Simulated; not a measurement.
# Er2Al2, LDA with spin-orbit coupling: a self-consistent calculation at fixed positions

Program: an electronic-structure code (development build), plane waves with its own PAW datasets. The cell is a known structure type with other elements put in, at an estimated volume. It was generated, and needn't be a real material.

## Input

Lengths are in Å, energies in eV and positions fractional. Keys for the starting density, mixing and convergence are left out.

```yaml
crystal:
  lattice:
    - [0.0, 2.58488163, 2.58488163]
    - [2.58488163, 0.0, 2.58488163]
    - [5.16976327, 5.16976327, 0.0]
  atoms:
    - { symbol: Er, position: [0.0, 0.0, 0.0], spin: 3, spin_axis: [0.0, 0.70711, 0.70711] }
    - { symbol: Er, position: [0.0, 0.0, 0.5], spin: 3, spin_axis: [0.0, 0.70711, 0.70711] }
    - { symbol: Al, position: [0.5, 0.5, 0.25] }
    - { symbol: Al, position: [0.5, 0.5, 0.75] }
kpoints:
  mp_grid: { grid: [6, 6, 3], shift: [0.0, 0.0, 0.5] }
magnetization:
  noncollinear: true
  spin_orbit: true
scf:
  occupations: { method: fermi_dirac }
hamiltonian:
  pseudopotentials: { kind: paw_fr }
  xc: lda
basis:
  ecutwfc: 420
```

## Result

- Free energy: -24775.2280 eV per cell, -6193.8070 eV per atom (its zero depends on the PAW datasets)
- Energy extrapolated to zero smearing: -24774.9859 eV per cell
- Valence electrons: 50
- k-points at the start of the run: 108 (the crystal's symmetry wasn't imposed)
- Spin: spinor wavefunctions
- Total spin moment of the cell: about (-2.7, -2.7, 2.7) μB

Electrons near each atom are the smooth valence density's integral over a sphere (radii in Å: Er 1.40, Al 1.40). The spheres may overlap, only waves up to 11 Å⁻¹ are summed, and the values aren't ionic charges. The spin moments are the program's own, under a smooth weight round each atom that overlaps its neighbours', so an atom can show some of a neighbour's spin and they needn't add up to the total.

| Atom | Electrons | Spin moment (x, y, z), μB |
|---|---|---|
| Er 1 | 20.46 | -1.33, -1.34, 1.32 |
| Er 2 | 20.46 | -1.33, -1.33, 1.33 |
| Al 3 | 2.61 | 0.00, 0.00, 0.00 |
| Al 4 | 2.61 | 0.00, 0.00, 0.00 |

Long-wave Fourier components of the smooth valence density, as its integral over the cell times exp(-iG·r), in electrons:

| h k l | d, Å | Re | Im |
|---|---|---|---|
| 0 0 2 | 2.985 | 27.8 | 0.00 |
| 1 1 2 | 2.985 | 27.8 | 0.00 |
| 1 0 0 | 2.985 | 27.8 | 0.00 |
| 0 1 0 | 2.985 | 27.8 | 0.00 |
| 0 1 2 | 2.585 | 26.2 | 0.00 |
| 1 0 2 | 2.585 | 26.2 | 0.00 |
| 1 1 0 | 2.585 | 26.2 | 0.00 |
| 1 1 4 | 1.828 | 17.9 | 0.00 |
| 1 0 -2 | 1.828 | 17.9 | 0.00 |
| 0 1 -2 | 1.828 | 17.9 | 0.00 |
| 1 -1 0 | 1.828 | 17.9 | 0.00 |
| 2 1 2 | 1.828 | 17.9 | 0.00 |
| 1 2 2 | 1.828 | 17.9 | 0.00 |
| 0 1 4 | 1.559 | 14.4 | 0.00 |

This state isn't known to be the ground state. An open f shell has many self-consistent states, and a run often ends in a higher one.
